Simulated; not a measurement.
# Sc3RhC4, B3LYP5: a self-consistent calculation at fixed positions

Program: an electronic-structure code (development build), plane waves with its own PAW datasets. The cell is a known structure type with other elements put in, at an estimated volume. It was generated, and needn't be a real material.

## Input

Lengths are in Å, energies in eV and positions fractional. Keys for the starting density, mixing and convergence are left out.

```yaml
crystal:
  lattice:
    - [0.0, 4.420255, 0.0]
    - [3.26015, 0.0, 0.0]
    - [1.630075, 2.210127, -6.097396]
  atoms:
    - { symbol: Sc, position: [0.5, 0.0, 0.0] }
    - { symbol: Sc, position: [0.19002, 0.19002, 0.61996] }
    - { symbol: Sc, position: [0.80998, 0.80998, 0.38004] }
    - { symbol: Rh, position: [0.0, 0.5, 0.0] }
    - { symbol: C, position: [0.5298, 0.3708, 0.2584] }
    - { symbol: C, position: [0.2118, 0.3708, 0.2584] }
    - { symbol: C, position: [0.4702, 0.6292, 0.7416] }
    - { symbol: C, position: [0.7882, 0.6292, 0.7416] }
kpoints:
  mp_grid: { grid: [3, 4, 2], shift: [0, 0, 0] }
magnetization:
  spin_polarized: false
scf:
  occupations: { method: fermi_dirac }
hamiltonian:
  pseudopotentials: { kind: paw }
  xc: b3lyp5
basis:
  ecutwfc: 420
```

## Result

The hybrid ran on the mesh above. Its free energy and density were then corrected to a 4×6×3 mesh, by adding the change that a BLYP run showed between the two meshes.

- Free energy: -13837.3563 eV per cell, -1729.6695 eV per atom (its zero depends on the PAW datasets)
- Valence electrons: 66
- k-points at the start of the run: 14
- Spin: not polarised

Electrons near each atom are the smooth valence density's integral over a sphere (radii in Å: Sc 1.40, Rh 1.40, C 1.06). The spheres may overlap, only waves up to 11 Å⁻¹ are summed, and the values aren't ionic charges.

| Atom | Electrons |
|---|---|
| Sc 1 | 10.03 |
| Sc 2 | 9.93 |
| Sc 3 | 9.93 |
| Rh 4 | 16.77 |
| C 5 | 4.27 |
| C 6 | 4.27 |
| C 7 | 4.27 |
| C 8 | 4.27 |

Long-wave Fourier components of the smooth valence density, as its integral over the cell times exp(-iG·r), in electrons:

| h k l | d, Å | Re | Im |
|---|---|---|---|
| 0 0 1 | 6.097 | 10.0 | 0.00 |
| 1 0 1 | 4.156 | 6.67 | 0.00 |
| 1 0 0 | 4.156 | 6.67 | 0.00 |
| 0 1 0 | 3.150 | -6.54 | 0.00 |
| 0 1 1 | 3.150 | -6.54 | 0.00 |
| 0 0 2 | 3.049 | 8.48 | 0.00 |
| 1 0 2 | 2.992 | -3.15 | 0.00 |
| 1 0 -1 | 2.992 | -3.15 | 0.00 |
| 1 1 1 | 2.624 | 0.68 | 0.00 |
| 1 -1 0 | 2.624 | 0.68 | 0.00 |
| 0 1 2 | 2.543 | -7.34 | 0.00 |
| 0 1 -1 | 2.543 | -7.34 | 0.00 |
| 1 1 0 | 2.410 | -21.5 | 0.00 |
| 1 1 2 | 2.410 | -21.5 | 0.00 |

This state isn't known to be the ground state.
